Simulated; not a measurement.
# F6CrCs2, revPBE: a self-consistent calculation at fixed positions

Program: an electronic-structure code (development build), plane waves with its own PAW datasets. The cell is a slab in vacuum. It was generated, and needn't be a real material.

## Input

Lengths are in Å, energies in eV and positions fractional. Keys for the starting density, mixing and convergence are left out.

```yaml
crystal:
  lattice:
    - [6.485031, 0.0, 0.0]
    - [-3.121694, -5.608357, 0.0]
    - [0.0, 0.0, 12.479411]
  atoms:
    - { symbol: F, position: [0.969669, 0.423063, 0.292207] }
    - { symbol: F, position: [0.924544, 0.993658, 0.291715] }
    - { symbol: F, position: [0.727254, 0.9261, 0.129873] }
    - { symbol: F, position: [0.726395, 0.254215, 0.138128] }
    - { symbol: F, position: [0.558464, 0.997108, 0.283489] }
    - { symbol: F, position: [0.109332, 0.310338, 0.124038] }
    - { symbol: Cr, position: [0.842853, 0.175837, 0.219211] }
    - { symbol: Cs, position: [0.17834, 0.869352, 0.085109] }
    - { symbol: Cs, position: [0.504215, 0.472843, 0.284663] }
kpoints:
  mp_grid: { grid: [3, 3, 1], shift: [0.5, 0.0, 0.0] }
magnetization:
  spin_polarized: false
scf:
  occupations: { method: fermi_dirac, width: 0.0131 }
  lower_state_search: "off"
hamiltonian:
  pseudopotentials: { kind: paw }
  xc: revpbe
basis:
  ecutwfc: 420
```

## Result

- Free energy: -19598.8797 eV per cell, -2177.6533 eV per atom (its zero depends on the PAW datasets)
- Energy extrapolated to zero smearing: -19598.8639 eV per cell
- Valence electrons: 74
- k-points at the start of the run: 5
- Spin: not polarised

Electrons near each atom are the smooth valence density's integral over a sphere (radii in Å: F 0.96, Cr 1.40, Cs 1.40). The spheres may overlap, only waves up to 11 Å⁻¹ are summed, and the values aren't ionic charges.

| Atom | Electrons |
|---|---|
| F 1 | 6.81 |
| F 2 | 6.76 |
| F 3 | 6.78 |
| F 4 | 7.03 |
| F 5 | 6.74 |
| F 6 | 6.72 |
| Cr 7 | 17.76 |
| Cs 8 | 6.68 |
| Cs 9 | 6.70 |

Long-wave Fourier components of the smooth valence density, as its integral over the cell times exp(-iG·r), in electrons:

| h k l | d, Å | Re | Im |
|---|---|---|---|
| 0 0 1 | 12.479 | 17.0 | -61.2 |
| 0 0 2 | 6.240 | -33.4 | -18.2 |
| 1 0 0 | 5.666 | 12.5 | 20.1 |
| 0 1 0 | 5.608 | 14.3 | -19.6 |
| 1 -1 0 | 5.562 | -10.9 | 22.2 |
| 1 0 1 | 5.159 | 25.2 | -8.50 |
| 1 0 -1 | 5.159 | -14.9 | 11.1 |
| 0 1 1 | 5.115 | -12.3 | -15.1 |
| 0 1 -1 | 5.115 | 24.9 | 7.24 |
| 1 -1 1 | 5.080 | 17.0 | 13.2 |
| 1 -1 -1 | 5.080 | -24.9 | -5.41 |
| 1 0 2 | 4.195 | 0.31 | -23.4 |
| 1 0 -2 | 4.195 | -9.15 | -11.8 |
| 0 1 2 | 4.171 | -13.2 | 7.39 |

This state isn't known to be the ground state.
